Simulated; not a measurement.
# S8Cu4Sc4, a composed functional: a self-consistent calculation at fixed positions

Program: an electronic-structure code (development build), plane waves with its own PAW datasets. The cell is strained, with displaced atoms. It was generated, and needn't be a real material.

## Input

Lengths are in Å, energies in eV and positions fractional. Keys for the starting density, mixing and convergence are left out.

```yaml
crystal:
  lattice:
    - [3.815306, 6.637261, -0.00078]
    - [-3.777747, 6.615576, 0.004387]
    - [-0.00422, 0.001701, 6.240704]
  atoms:
    - { symbol: S, position: [0.190043, 0.168014, 0.756439] }
    - { symbol: S, position: [0.189319, 0.663166, 0.762082] }
    - { symbol: S, position: [0.646456, 0.226611, 0.764477] }
    - { symbol: S, position: [0.656425, 0.654754, 0.728845] }
    - { symbol: S, position: [0.293888, 0.337911, 0.242541] }
    - { symbol: S, position: [0.354168, 0.807299, 0.273295] }
    - { symbol: S, position: [0.834779, 0.336159, 0.286535] }
    - { symbol: S, position: [0.814657, 0.849852, 0.257273] }
    - { symbol: Cu, position: [0.168126, 0.157968, 0.372365] }
    - { symbol: Cu, position: [0.193019, 0.659922, 0.418613] }
    - { symbol: Cu, position: [0.629953, 0.164472, 0.387915] }
    - { symbol: Cu, position: [0.676174, 0.644548, 0.414995] }
    - { symbol: Sc, position: [0.997153, 0.032682, 0.949557] }
    - { symbol: Sc, position: [0.032581, 0.479823, 0.019979] }
    - { symbol: Sc, position: [0.446577, 0.020513, 0.036215] }
    - { symbol: Sc, position: [0.508294, 0.524731, 0.012448] }
kpoints:
  mp_grid: { grid: [3, 3, 3], shift: [0.0, 0.0, 0.5] }
magnetization:
  spin_polarized: false
scf:
  occupations: { method: gaussian, width: 0.0149 }
  lower_state_search: "off"
hamiltonian:
  pseudopotentials: { kind: paw }
  xc:
    exchange: { pbe: { weight: 1.0, kappa: 0.616, mu: 0.1872 } }
    correlation: pbe
basis:
  ecutwfc: 420
```

## Result

- Free energy: -42106.8954 eV per cell, -2631.6810 eV per atom (its zero depends on the PAW datasets)
- Energy extrapolated to zero smearing: -42106.8954 eV per cell
- Valence electrons: 168
- k-points at the start of the run: 14
- Spin: not polarised

Electrons near each atom are the smooth valence density's integral over a sphere (radii in Å: S 1.32, Cu 1.40, Sc 1.40). The spheres may overlap, only waves up to 11 Å⁻¹ are summed, and the values aren't ionic charges.

| Atom | Electrons |
|---|---|
| S 1 | 5.42 |
| S 2 | 5.41 |
| S 3 | 5.32 |
| S 4 | 5.55 |
| S 5 | 5.70 |
| S 6 | 5.55 |
| S 7 | 5.47 |
| S 8 | 5.35 |
| Cu 9 | 18.82 |
| Cu 10 | 18.68 |
| Cu 11 | 18.53 |
| Cu 12 | 19.18 |
| Sc 13 | 9.39 |
| Sc 14 | 9.60 |
| Sc 15 | 9.57 |
| Sc 16 | 9.60 |

Long-wave Fourier components of the smooth valence density, as the integral over the cell of the density times exp(-iG·r), in electrons:

| h k l | d, Å | Re | Im |
|---|---|---|---|
| 1 1 0 | 6.626 | 0.20 | -7.11 |
| 1 0 0 | 6.604 | -6.92 | -8.54 |
| 0 1 0 | 6.572 | -4.55 | -4.65 |
| 0 0 1 | 6.241 | -21.5 | -42.4 |
| 1 1 1 | 4.544 | -2.33 | 5.68 |
| 1 1 -1 | 4.542 | -0.32 | -10.7 |
| 1 0 -1 | 4.538 | 6.75 | -7.97 |
| 1 0 1 | 4.534 | 1.90 | 0.93 |
| 0 1 1 | 4.529 | -1.04 | -7.95 |
| 0 1 -1 | 4.522 | 8.06 | -4.48 |
| 2 1 0 | 3.828 | -0.02 | -2.64 |
| 1 2 0 | 3.809 | -1.80 | 8.36 |
| 1 -1 0 | 3.796 | 1.68 | -1.62 |
| 2 2 0 | 3.313 | -18.4 | 43.2 |

This state isn't known to be the ground state.
